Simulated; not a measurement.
# Si4Hf4Pt4, r2SCAN: a self-consistent calculation at fixed positions

Program: an electronic-structure code (development build), plane waves with its own PAW datasets. The cell is strained, with displaced atoms. It was generated, and needn't be a real material.

## Input

Lengths are in Å, energies in eV and positions fractional. Keys for the starting density, mixing and convergence are left out.

```yaml
crystal:
  lattice:
    - [6.50204, -0.195372, 0.123191]
    - [-0.115839, 3.858092, 0.010337]
    - [0.141193, 0.019981, 7.686017]
  atoms:
    - { symbol: Si, position: [0.755938, 0.23449, 0.616612] }
    - { symbol: Si, position: [0.717112, 0.707579, 0.120047] }
    - { symbol: Si, position: [0.272436, 0.215546, 0.877472] }
    - { symbol: Si, position: [0.248473, 0.747222, 0.381604] }
    - { symbol: Hf, position: [0.020299, 0.280124, 0.161135] }
    - { symbol: Hf, position: [0.483427, 0.706475, 0.652678] }
    - { symbol: Hf, position: [0.575651, 0.263185, 0.331743] }
    - { symbol: Hf, position: [0.979203, 0.771329, 0.834918] }
    - { symbol: Pt, position: [0.146089, 0.29939, 0.549093] }
    - { symbol: Pt, position: [0.379231, 0.740805, 0.079244] }
    - { symbol: Pt, position: [0.64724, 0.300704, 0.929417] }
    - { symbol: Pt, position: [0.86098, 0.72963, 0.435222] }
kpoints:
  mp_grid: { grid: [3, 5, 3], shift: [0.0, 0.5, 0.0] }
magnetization:
  spin_polarized: false
scf:
  occupations: { method: gaussian, width: 0.015 }
  lower_state_search: "off"
hamiltonian:
  pseudopotentials: { kind: paw }
  xc: r2scan
basis:
  ecutwfc: 500
```

## Result

- Free energy: -115646.2398 eV per cell, -9637.1867 eV per atom (its zero depends on the PAW datasets)
- Energy extrapolated to zero smearing: -115646.2398 eV per cell
- Valence electrons: 192
- k-points at the start of the run: 23
- Spin: not polarised

Electrons near each atom are the smooth valence density's integral over a sphere (radii in Å: Si 1.40, Hf 1.40, Pt 1.40). The spheres may overlap, only waves up to 11 Å⁻¹ are summed, and the values aren't ionic charges.

| Atom | Electrons |
|---|---|
| Si 1 | 4.05 |
| Si 2 | 4.46 |
| Si 3 | 3.78 |
| Si 4 | 4.09 |
| Hf 5 | 23.99 |
| Hf 6 | 24.11 |
| Hf 7 | 24.23 |
| Hf 8 | 24.00 |
| Pt 9 | 17.34 |
| Pt 10 | 17.36 |
| Pt 11 | 17.43 |
| Pt 12 | 17.39 |

Long-wave Fourier components of the smooth valence density, as the integral over the cell of the density times exp(-iG·r), in electrons:

| h k l | d, Å | Re | Im |
|---|---|---|---|
| 0 0 1 | 7.682 | -2.25 | -3.30 |
| 1 0 0 | 6.490 | 0.15 | 9.70 |
| 1 0 1 | 5.052 | 13.5 | -1.31 |
| 1 0 -1 | 4.868 | 5.51 | -0.99 |
| 0 1 0 | 3.853 | -18.7 | 0.65 |
| 0 0 2 | 3.841 | 0.25 | -1.07 |
| 0 1 1 | 3.454 | -36.0 | -0.08 |
| 0 1 -1 | 3.434 | 43.7 | -2.47 |
| 1 -1 0 | 3.404 | 0.08 | 1.65 |
| 1 0 2 | 3.361 | -34.3 | 2.27 |
| 1 0 -2 | 3.252 | 33.4 | -9.53 |
| 2 0 0 | 3.245 | 50.8 | -10.5 |
| 1 1 0 | 3.229 | 9.68 | -3.08 |
| 1 -1 1 | 3.128 | -15.1 | 9.18 |

This state isn't known to be the ground state.
